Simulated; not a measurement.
# NbCrF6, r2SCAN: a self-consistent calculation at fixed positions

Program: an electronic-structure code (development build), plane waves with its own PAW datasets. The cell matches entry 4030623 of the Crystallography Open Database, at 0.963 times its volume per atom.

## Input

Lengths are in Å, energies in eV and positions fractional. Keys for the starting density, mixing and convergence are left out.

```yaml
crystal:
  lattice:
    - [-2.73508765, 2.73508765, 4.17307966]
    - [2.73508765, -2.73508765, 4.17307966]
    - [2.73508765, 2.73508765, -4.17307966]
  atoms:
    - { symbol: Nb, position: [0.0, 0.0, 0.0], spin: 1.0 }
    - { symbol: Cr, position: [0.5, 0.5, 0.0], spin: -3.0 }
    - { symbol: F, position: [0.244, 0.244, 0.488] }
    - { symbol: F, position: [0.244, 0.756, 0.0] }
    - { symbol: F, position: [0.756, 0.756, 0.512] }
    - { symbol: F, position: [0.756, 0.244, 0.0] }
    - { symbol: F, position: [0.216, 0.216, 0.0] }
    - { symbol: F, position: [0.784, 0.784, 0.0] }
kpoints:
  mp_grid: { grid: [4, 4, 5], shift: [0.5, 0.5, 0.5] }
magnetization:
  spin_polarized: true
scf:
  occupations: { method: fermi_dirac }
hamiltonian:
  pseudopotentials: { kind: paw }
  xc: r2scan
basis:
  ecutwfc: 500
```

## Result

- Free energy: -12810.5277 eV per cell, -1601.3160 eV per atom (its zero depends on the PAW datasets)
- Energy extrapolated to zero smearing: -12810.5063 eV per cell
- Valence electrons: 69
- k-points at the start of the run: 26
- Spin: collinear
- Total spin moment of the cell: about -3.1 μB

Electrons near each atom are the smooth valence density's integral over a sphere (radii in Å: Nb 1.40, Cr 1.40, F 0.96). The spheres may overlap, only waves up to 11 Å⁻¹ are summed, and the values aren't ionic charges. The spin moments are the program's own, from other spheres that don't overlap.

| Atom | Electrons | Spin moment, μB |
|---|---|---|
| Nb 1 | 13.07 | 0.35 |
| Cr 2 | 13.39 | -3.13 |
| F 3 | 6.85 | 0.02 |
| F 4 | 6.85 | 0.02 |
| F 5 | 6.85 | 0.02 |
| F 6 | 6.85 | 0.02 |
| F 7 | 6.84 | -0.03 |
| F 8 | 6.84 | -0.03 |

Long-wave Fourier components of the smooth valence density, as its integral over the cell times exp(-iG·r), in electrons:

| h k l | d, Å | Re | Im |
|---|---|---|---|
| 0 1 0 | 4.575 | 1.53 | 0.00 |
| 0 1 -1 | 4.575 | 1.53 | 0.00 |
| 1 0 0 | 4.575 | 1.53 | 0.00 |
| 1 0 -1 | 4.575 | 1.53 | 0.00 |
| 1 1 -1 | 4.173 | 33.3 | 0.00 |
| 0 0 1 | 3.868 | 31.1 | 0.00 |
| 1 -1 0 | 3.868 | 31.1 | 0.00 |
| 0 2 -1 | 2.837 | 5.66 | 0.00 |
| 1 1 0 | 2.837 | 5.66 | 0.00 |
| 1 1 -2 | 2.837 | 5.66 | 0.00 |
| 2 0 -1 | 2.837 | 5.66 | 0.00 |
| 1 -1 1 | 2.735 | 4.49 | 0.00 |
| 1 -1 -1 | 2.735 | 4.49 | 0.00 |
| 1 2 -2 | 2.480 | -7.87 | 0.00 |

This state isn't known to be the ground state.
